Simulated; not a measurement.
# RbBr4, BLYP: a self-consistent calculation at fixed positions

Program: an electronic-structure code (development build), plane waves with its own PAW datasets. The system is an isolated atom, molecule or cluster in a periodic box.

## Input

Lengths are in Å, energies in eV and positions fractional. Keys for the starting density, mixing and convergence are left out.

```yaml
crystal:
  lattice:
    - [14.440885, 0.0, 0.0]
    - [0.0, 14.440885, 0.0]
    - [0.0, 0.0, 14.440885]
  atoms:
    - { symbol: Rb, position: [0.5, 0.5, 0.5] }
    - { symbol: Br, position: [0.638191777, 0.638191777, 0.638191777] }
    - { symbol: Br, position: [0.638191777, 0.361808223, 0.361808223] }
    - { symbol: Br, position: [0.361808223, 0.638191777, 0.361808223] }
    - { symbol: Br, position: [0.361808223, 0.361808223, 0.638191777] }
  symmetry: { detect: false, time_reversal: true }
kpoints:
  mp_grid: { grid: [1, 1, 1], shift: [0.0, 0.0, 0.0] }
magnetization:
  spin_polarized: false
scf:
  occupations: { method: gaussian, width: 0.0297 }
  lower_state_search: "off"
hamiltonian:
  pseudopotentials: { kind: paw }
  xc: blyp
basis:
  ecutwfc: 420
```

## Result

- Free energy: -14458.7147 eV per cell, -2891.7429 eV per atom (its zero depends on the PAW datasets)
- Energy extrapolated to zero smearing: -14458.6770 eV per cell
- Valence electrons: 37
- k-points at the start of the run: 1
- Spin: not polarised

Electrons near each atom are the smooth valence density's integral over a sphere (radii in Å: Rb 1.40, Br 1.40). The spheres may overlap, only waves up to 11 Å⁻¹ are summed, and the values aren't ionic charges.

| Atom | Electrons |
|---|---|
| Rb 1 | 7.42 |
| Br 2 | 5.79 |
| Br 3 | 5.79 |
| Br 4 | 5.79 |
| Br 5 | 5.79 |

Long-wave Fourier components of the smooth valence density, as its integral over the cell times exp(-iG·r), in electrons:

| h k l | d, Å | Re | Im |
|---|---|---|---|
| 0 0 1 | 14.441 | -25.9 | 0.00 |
| 0 1 0 | 14.441 | -25.9 | 0.00 |
| 1 0 0 | 14.441 | -25.9 | 0.00 |
| 0 1 1 | 10.211 | 18.9 | 0.00 |
| 0 1 -1 | 10.211 | 18.9 | 0.00 |
| 1 0 1 | 10.211 | 18.9 | 0.00 |
| 1 0 -1 | 10.211 | 18.9 | 0.00 |
| 1 1 0 | 10.211 | 18.9 | 0.00 |
| 1 -1 0 | 10.211 | 18.9 | 0.00 |
| 1 1 1 | 8.337 | -14.4 | -11.2 |
| 1 1 -1 | 8.337 | -14.4 | 11.2 |
| 1 -1 1 | 8.337 | -14.4 | 11.2 |
| 1 -1 -1 | 8.337 | -14.4 | -11.2 |
| 0 0 2 | 7.220 | 3.42 | 0.00 |

This state isn't known to be the ground state.
